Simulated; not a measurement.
# Ru4S8Lu4, r2SCAN: a self-consistent calculation at fixed positions

Program: an electronic-structure code (development build), plane waves with its own PAW datasets. The cell is a known structure type with other elements put in, at an estimated volume. It was generated, and needn't be a real material.

## Input

Lengths are in Å, energies in eV and positions fractional. Keys for the starting density, mixing and convergence are left out.

```yaml
crystal:
  lattice:
    - [13.393048, 0.0, 0.0]
    - [0.0, 3.978222, 0.0]
    - [0.0, 0.0, 6.31723]
  atoms:
    - { symbol: Ru, position: [0.4456, 0.25, 0.3921] }
    - { symbol: Ru, position: [0.0544, 0.75, 0.8921] }
    - { symbol: Ru, position: [0.9456, 0.25, 0.1079] }
    - { symbol: Ru, position: [0.5544, 0.75, 0.6079] }
    - { symbol: S, position: [0.4611, 0.25, 0.7607] }
    - { symbol: S, position: [0.0389, 0.75, 0.2607] }
    - { symbol: S, position: [0.9611, 0.25, 0.7393] }
    - { symbol: S, position: [0.5389, 0.75, 0.2393] }
    - { symbol: S, position: [0.2917, 0.25, 0.2287] }
    - { symbol: S, position: [0.2083, 0.75, 0.7287] }
    - { symbol: S, position: [0.7917, 0.25, 0.2713] }
    - { symbol: S, position: [0.7083, 0.75, 0.7713] }
    - { symbol: Lu, position: [0.13466, 0.25, 0.49373] }
    - { symbol: Lu, position: [0.36534, 0.75, 0.99373] }
    - { symbol: Lu, position: [0.63466, 0.25, 0.00627] }
    - { symbol: Lu, position: [0.86534, 0.75, 0.50627] }
kpoints:
  mp_grid: { grid: [2, 5, 3], shift: [0.5, 0.0, 0.0] }
magnetization:
  spin_polarized: false
scf:
  occupations: { method: fermi_dirac }
  lower_state_search: "off"
hamiltonian:
  pseudopotentials: { kind: paw }
  xc: r2scan
basis:
  ecutwfc: 500
```

## Result

- Free energy: -89801.3860 eV per cell, -5612.5866 eV per atom (its zero depends on the PAW datasets)
- Energy extrapolated to zero smearing: -89801.1380 eV per cell
- Valence electrons: 212
- k-points at the start of the run: 6
- Spin: not polarised

Electrons near each atom are the smooth valence density's integral over a sphere (radii in Å: Ru 1.40, S 1.32, Lu 1.40). The spheres may overlap, only waves up to 11 Å⁻¹ are summed, and the values aren't ionic charges.

| Atom | Electrons |
|---|---|
| Ru 1 | 15.17 |
| Ru 2 | 15.17 |
| Ru 3 | 15.17 |
| Ru 4 | 15.17 |
| S 5 | 5.54 |
| S 6 | 5.54 |
| S 7 | 5.54 |
| S 8 | 5.54 |
| S 9 | 5.54 |
| S 10 | 5.54 |
| S 11 | 5.54 |
| S 12 | 5.54 |
| Lu 13 | 22.83 |
| Lu 14 | 22.83 |
| Lu 15 | 22.83 |
| Lu 16 | 22.83 |

Long-wave Fourier components of the smooth valence density, as its integral over the cell times exp(-iG·r), in electrons:

| h k l | d, Å | Re | Im |
|---|---|---|---|
| 2 0 0 | 6.697 | 33.4 | 0.00 |
| 1 0 1 | 5.713 | -19.7 | 0.00 |
| 1 0 -1 | 5.713 | -19.7 | 0.00 |
| 2 0 1 | 4.595 | 17.6 | 0.00 |
| 2 0 -1 | 4.595 | -17.6 | 0.00 |
| 3 0 1 | 3.646 | 80.9 | 0.00 |
| 3 0 -1 | 3.646 | 80.9 | 0.00 |
| 2 1 0 | 3.420 | -33.4 | 0.00 |
| 2 -1 0 | 3.420 | 33.4 | 0.00 |
| 0 1 1 | 3.366 | -29.6 | 0.00 |
| 0 1 -1 | 3.366 | 29.6 | 0.00 |
| 4 0 0 | 3.348 | -48.8 | 0.00 |
| 1 1 1 | 3.265 | 62.6 | 0.00 |
| 1 1 -1 | 3.265 | 62.6 | 0.00 |

This state isn't known to be the ground state.
